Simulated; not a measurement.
# W2O, LDA with spin-orbit coupling: a self-consistent calculation at fixed positions

Program: an electronic-structure code (development build), plane waves with its own PAW datasets. The cell is a known structure type with other elements put in, at an estimated volume. It was generated, and needn't be a real material.

## Input

Lengths are in Å, energies in eV and positions fractional. Keys for the starting density, mixing and convergence are left out.

```yaml
crystal:
  lattice:
    - [1.48316809, 2.56891734, 0.0]
    - [-1.48316809, 2.56891734, 0.0]
    - [0.0, 0.0, 4.78877226]
  atoms:
    - { symbol: W, position: [0.6667, 0.6666, 0.27874], spin: 1, spin_axis: [0.0, 0.0, 1.0] }
    - { symbol: W, position: [0.3333, 0.3334, 0.72126], spin: 1, spin_axis: [0.0, 0.0, 1.0] }
    - { symbol: O, position: [0.0, 0.0, 0.0] }
kpoints:
  mp_grid: { grid: [7, 7, 4], shift: [0.0, 0.0, 0.0] }
magnetization:
  noncollinear: true
  spin_orbit: true
scf:
  occupations: { method: gaussian, width: 0.0435 }
hamiltonian:
  pseudopotentials: { kind: paw_fr }
  xc: lda
basis:
  ecutwfc: 420
```

## Result

- Free energy: -20859.7934 eV per cell, -6953.2645 eV per atom (its zero depends on the PAW datasets)
- Energy extrapolated to zero smearing: -20859.7924 eV per cell
- Valence electrons: 34
- k-points at the start of the run: 60
- Spin: spinor wavefunctions, with every site's spin moment under 0.01 μB

Electrons near each atom are the smooth valence density's integral over a sphere (radii in Å: W 1.40, O 0.95). The spheres may overlap, only waves up to 11 Å⁻¹ are summed, and the values aren't ionic charges.

| Atom | Electrons |
|---|---|
| W 1 | 12.76 |
| W 2 | 12.76 |
| O 3 | 5.83 |

Long-wave Fourier components of the smooth valence density, as its integral over the cell times exp(-iG·r), in electrons:

| h k l | d, Å | Re | Im |
|---|---|---|---|
| 0 0 1 | 4.789 | 1.19 | 0.00 |
| 0 1 0 | 2.569 | -2.20 | 0.00 |
| 1 1 0 | 2.569 | -2.20 | 0.00 |
| 1 0 0 | 2.569 | -2.20 | 0.00 |
| 0 0 2 | 2.394 | -6.32 | 0.00 |
| 0 1 1 | 2.264 | 12.7 | 0.00 |
| 0 1 -1 | 2.264 | -4.01 | 0.00 |
| 1 1 1 | 2.264 | -4.02 | 0.00 |
| 1 1 -1 | 2.264 | 12.7 | 0.00 |
| 1 0 1 | 2.264 | 12.7 | 0.00 |
| 1 0 -1 | 2.264 | -4.02 | 0.00 |
| 0 1 2 | 1.752 | 3.60 | 0.00 |
| 0 1 -2 | 1.752 | 6.88 | 0.00 |
| 1 0 2 | 1.752 | 3.60 | 0.00 |

This state isn't known to be the ground state.
